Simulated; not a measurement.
# Ge4Ru2Tb4, r2SCAN: a self-consistent calculation at fixed positions

Program: an electronic-structure code (development build), plane waves with its own PAW datasets. The cell is strained, with displaced atoms. It was generated, and needn't be a real material.

## Input

Lengths are in Å, energies in eV and positions fractional. Keys for the starting density, mixing and convergence are left out.

```yaml
crystal:
  lattice:
    - [-0.023415, 4.242871, -0.101301]
    - [5.442934, -2.150976, 0.106863]
    - [-0.650333, 2.336755, -8.971541]
  atoms:
    - { symbol: Ge, position: [0.143514, 0.224742, 0.938997] }
    - { symbol: Ge, position: [0.870602, 0.777137, 0.05849] }
    - { symbol: Ru, position: [0.77594, 0.421576, 0.87224] }
    - { symbol: Ru, position: [0.225435, 0.593267, 0.127712] }
    - { symbol: Tb, position: [0.320439, 0.238014, 0.613748] }
    - { symbol: Tb, position: [0.67485, 0.75861, 0.381478] }
    - { symbol: Tb, position: [0.50492, 0.827155, 0.824818] }
    - { symbol: Tb, position: [0.486626, 0.166797, 0.175451] }
    - { symbol: Ge, position: [0.008718, 0.639329, 0.625886] }
    - { symbol: Ge, position: [0.988219, 0.354815, 0.369847] }
kpoints:
  mp_grid: { grid: [5, 4, 2], shift: [0.0, 0.5, 0.0] }
magnetization:
  spin_polarized: false
scf:
  occupations: { method: fermi_dirac }
  lower_state_search: standard
hamiltonian:
  pseudopotentials: { kind: paw }
  xc: r2scan
basis:
  ecutwfc: 500
```

## Result

- Free energy: -68806.0982 eV per cell, -6880.6098 eV per atom (its zero depends on the PAW datasets)
- Energy extrapolated to zero smearing: -68805.8569 eV per cell
- Valence electrons: 164
- k-points at the start of the run: 20
- Spin: not polarised

Electrons near each atom are the smooth valence density's integral over a sphere (radii in Å: Ge 1.40, Ru 1.40, Tb 1.40). The spheres may overlap, only waves up to 11 Å⁻¹ are summed, and the values aren't ionic charges.

| Atom | Electrons |
|---|---|
| Ge 1 | 13.35 |
| Ge 2 | 13.43 |
| Ru 3 | 15.32 |
| Ru 4 | 15.32 |
| Tb 5 | 16.80 |
| Tb 6 | 16.80 |
| Tb 7 | 16.86 |
| Tb 8 | 16.86 |
| Ge 9 | 13.17 |
| Ge 10 | 13.17 |

Long-wave Fourier components of the smooth valence density, as its integral over the cell times exp(-iG·r), in electrons:

| h k l | d, Å | Re | Im |
|---|---|---|---|
| 0 0 1 | 8.906 | 16.9 | -0.46 |
| 0 1 0 | 5.413 | -17.5 | 1.11 |
| 0 1 -1 | 4.803 | 2.36 | 2.08 |
| 0 1 1 | 4.467 | 4.96 | 0.35 |
| 0 0 2 | 4.453 | 0.94 | 0.38 |
| 1 -1 1 | 3.925 | 1.75 | -0.55 |
| 1 0 1 | 3.857 | 2.70 | -0.58 |
| 1 0 0 | 3.833 | 0.74 | -1.36 |
| 1 -1 0 | 3.804 | 0.65 | -1.23 |
| 0 1 -2 | 3.585 | -1.68 | 0.62 |
| 1 -1 2 | 3.412 | -14.4 | -0.08 |
| 0 1 2 | 3.309 | -4.78 | -1.05 |
| 1 0 2 | 3.304 | -12.6 | -1.28 |
| 1 0 -1 | 3.260 | -7.67 | -0.64 |

This state isn't known to be the ground state.
